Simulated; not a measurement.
# Si2Be, r2SCAN: a self-consistent calculation at fixed positions

Program: an electronic-structure code (development build), plane waves with its own PAW datasets. The cell is a known structure type with other elements put in, then strained and with its atoms displaced. It was generated, and needn't be a real material.

## Input

Lengths are in Å, energies in eV and positions fractional. Keys for the starting density, mixing and convergence are left out.

```yaml
crystal:
  lattice:
    - [1.920648, 3.26446, -0.036529]
    - [-1.771644, 3.178432, 0.0057]
    - [-0.046462, -0.019583, 4.012301]
  atoms:
    - { symbol: Si, position: [0.337778, 0.324856, 0.493236] }
    - { symbol: Si, position: [0.667827, 0.655498, 0.51] }
    - { symbol: Be, position: [0.998141, 0.004689, 0.998605] }
kpoints:
  mp_grid: { grid: [6, 6, 5], shift: [0.0, 0.0, 0.0] }
magnetization:
  spin_polarized: false
scf:
  occupations: { method: fermi_dirac, width: 0.1384 }
  lower_state_search: "off"
hamiltonian:
  pseudopotentials: { kind: paw }
  xc: r2scan
basis:
  ecutwfc: 500
```

## Result

- Free energy: -1368.0603 eV per cell, -456.0201 eV per atom (its zero depends on the PAW datasets)
- Energy extrapolated to zero smearing: -1368.0210 eV per cell
- Valence electrons: 10
- k-points at the start of the run: 92
- Spin: not polarised

Electrons near each atom are the smooth valence density's integral over a sphere (radii in Å: Si 1.40, Be 1.31). The spheres may overlap, only waves up to 11 Å⁻¹ are summed, and the values aren't ionic charges.

| Atom | Electrons |
|---|---|
| Si 1 | 3.91 |
| Si 2 | 3.91 |
| Be 3 | 1.29 |

Long-wave Fourier components of the smooth valence density, as its integral over the cell times exp(-iG·r), in electrons:

| h k l | d, Å | Re | Im |
|---|---|---|---|
| 0 0 1 | 4.011 | -3.04 | 0.05 |
| 1 0 0 | 3.266 | -0.83 | 0.03 |
| 1 1 0 | 3.219 | -0.72 | -0.07 |
| 0 1 0 | 3.139 | -0.73 | -0.10 |
| 1 0 -1 | 2.564 | 0.92 | -0.01 |
| 1 1 -1 | 2.521 | 0.70 | 0.02 |
| 1 0 1 | 2.503 | 0.72 | -0.01 |
| 1 1 1 | 2.500 | 0.76 | 0.02 |
| 0 1 1 | 2.490 | 0.66 | 0.02 |
| 0 1 -1 | 2.454 | 0.68 | 0.03 |
| 0 0 2 | 2.006 | 0.17 | 0.00 |
| 2 1 0 | 1.893 | -0.29 | -0.01 |
| 1 -1 0 | 1.844 | -0.39 | 0.03 |
| 1 2 0 | 1.819 | -0.46 | -0.04 |

This state isn't known to be the ground state.
